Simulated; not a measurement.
# O2Br3Li7, PBE: a self-consistent calculation at fixed positions

Program: an electronic-structure code (development build), plane waves with its own PAW datasets. The cell is strained, with displaced atoms. It was generated, and needn't be a real material.

## Input

Lengths are in Å, energies in eV and positions fractional. Keys for the starting density, mixing and convergence are left out.

```yaml
crystal:
  lattice:
    - [-0.013096, 4.023128, -0.046588]
    - [4.077791, -0.013096, 0.086423]
    - [1.800922, 2.129771, -10.699757]
  atoms:
    - { symbol: O, position: [0.116641, 0.111206, 0.814639] }
    - { symbol: O, position: [0.901139, 0.906995, 0.194213] }
    - { symbol: Br, position: [0.313666, 0.323728, 0.370673] }
    - { symbol: Br, position: [0.66496, 0.680399, 0.629237] }
    - { symbol: Li, position: [0.58133, 0.08046, 0.81729] }
    - { symbol: Li, position: [0.085651, 0.595562, 0.813908] }
    - { symbol: Li, position: [0.391762, 0.932561, 0.186761] }
    - { symbol: Li, position: [0.929506, 0.388303, 0.182325] }
    - { symbol: Li, position: [0.99329, 0.99139, 0.005008] }
    - { symbol: Br, position: [0.497591, 0.509859, 0.004838] }
    - { symbol: Li, position: [0.16177, 0.197027, 0.629428] }
    - { symbol: Li, position: [0.828284, 0.814553, 0.371105] }
kpoints:
  mp_grid: { grid: [5, 5, 2], shift: [0.0, 0.5, 0.0] }
magnetization:
  spin_polarized: false
scf:
  occupations: { method: fermi_dirac }
  lower_state_search: "off"
hamiltonian:
  pseudopotentials: { kind: paw }
  xc: pbe
basis:
  ecutwfc: 420
```

## Result

- Free energy: -10932.1421 eV per cell, -911.0118 eV per atom (its zero depends on the PAW datasets)
- Energy extrapolated to zero smearing: -10932.1421 eV per cell
- Valence electrons: 54
- k-points at the start of the run: 26
- Spin: not polarised

Electrons near each atom are the smooth valence density's integral over a sphere (radii in Å: O 0.95, Br 1.40, Li 1.40). The spheres may overlap, only waves up to 11 Å⁻¹ are summed, and the values aren't ionic charges.

| Atom | Electrons |
|---|---|
| O 1 | 5.65 |
| O 2 | 5.66 |
| Br 3 | 6.13 |
| Br 4 | 6.13 |
| Li 5 | 3.13 |
| Li 6 | 3.00 |
| Li 7 | 3.09 |
| Li 8 | 3.06 |
| Li 9 | 3.00 |
| Br 10 | 6.15 |
| Li 11 | 2.75 |
| Li 12 | 2.91 |

Long-wave Fourier components of the smooth valence density, as its integral over the cell times exp(-iG·r), in electrons:

| h k l | d, Å | Re | Im |
|---|---|---|---|
| 0 0 1 | 10.710 | 5.38 | -0.42 |
| 0 0 2 | 5.355 | -8.05 | 0.01 |
| 0 1 0 | 4.035 | 4.63 | -0.45 |
| 0 1 1 | 3.972 | 5.34 | -0.77 |
| 1 0 1 | 3.970 | 5.26 | -1.25 |
| 1 0 0 | 3.937 | 4.77 | -1.12 |
| 0 1 -1 | 3.606 | -0.14 | 0.46 |
| 0 0 3 | 3.570 | -2.35 | 0.23 |
| 1 0 2 | 3.539 | -0.18 | 0.72 |
| 0 1 2 | 3.476 | -1.10 | 0.80 |
| 1 0 -1 | 3.470 | -1.06 | 0.51 |
| 0 1 -2 | 3.018 | -12.0 | 0.35 |
| 1 0 3 | 2.967 | -11.7 | 1.32 |
| 1 0 -2 | 2.899 | -11.5 | 0.42 |

This state isn't known to be the ground state.
